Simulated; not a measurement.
# Fe2SnTi, PBE: a self-consistent calculation at fixed positions

Program: an electronic-structure code (development build), plane waves with its own PAW datasets. The cell is a known structure type with other elements put in, at an estimated volume, with no exact symmetry. It was generated, and needn't be a real material.

## Input

Lengths are in Å, energies in eV and positions fractional. Keys for the starting density, mixing and convergence are left out.

```yaml
crystal:
  lattice:
    - [0.00805, 3.038926, 2.924597]
    - [3.082534, -0.021407, 2.954054]
    - [3.045884, 3.031732, 0.015244]
  atoms:
    - { symbol: Fe, position: [0.169814, 0.214785, 0.310462], spin: 2.36, spin_axis: [0.0, 0.0, 1.0] }
    - { symbol: Fe, position: [0.712477, 0.778119, 0.756196], spin: 2.36, spin_axis: [0.17726, 0.0, -0.98416] }
    - { symbol: Sn, position: [0.998369, 0.97849, 0.999709] }
    - { symbol: Ti, position: [0.485297, 0.563947, 0.438882] }
kpoints:
  mp_grid: { grid: [5, 5, 5], shift: [0.0, 0.0, 0.0] }
magnetization:
  noncollinear: true
  spin_orbit: false
scf:
  occupations: { method: fermi_dirac }
hamiltonian:
  pseudopotentials: { kind: paw }
  xc: pbe
basis:
  ecutwfc: 420
```

## Result

The moments were held by a constraint that the input above leaves out: spin_locking {"lock_directions": true}.

- Free energy: -17484.7695 eV per cell, -4371.1924 eV per atom (its zero depends on the PAW datasets)
- Energy extrapolated to zero smearing: -17484.7273 eV per cell
- Valence electrons: 58
- k-points at the start of the run: 63
- Spin: spinor wavefunctions, with every site's spin moment under 0.01 μB

Electrons near each atom are the smooth valence density's integral over a sphere (radii in Å: Fe 1.40, Sn 1.40, Ti 1.40). The spheres may overlap, only waves up to 11 Å⁻¹ are summed, and the values aren't ionic charges.

| Atom | Electrons |
|---|---|
| Fe 1 | 16.15 |
| Fe 2 | 16.09 |
| Sn 3 | 12.79 |
| Ti 4 | 11.32 |

Long-wave Fourier components of the smooth valence density, as the integral over the cell of the density times exp(-iG·r), in electrons:

| h k l | d, Å | Re | Im |
|---|---|---|---|
| 0 1 0 | 3.510 | 6.59 | 4.59 |
| 1 1 1 | 3.478 | -3.05 | 0.01 |
| 1 0 0 | 3.464 | 4.16 | 0.56 |
| 0 0 1 | 3.454 | -2.53 | -2.18 |
| 0 1 1 | 3.060 | -7.19 | 5.37 |
| 1 0 1 | 3.046 | -8.07 | -0.17 |
| 1 1 0 | 2.931 | -5.01 | -9.30 |
| 1 -1 0 | 2.169 | 27.3 | 7.92 |
| 1 1 2 | 2.149 | 28.3 | 2.69 |
| 1 2 1 | 2.133 | 26.7 | 3.30 |
| 0 1 -1 | 2.117 | 25.2 | 0.91 |
| 2 1 1 | 2.107 | 24.9 | 10.6 |
| 1 0 -1 | 2.101 | 24.4 | 7.77 |
| 0 2 1 | 1.850 | -2.88 | 3.54 |
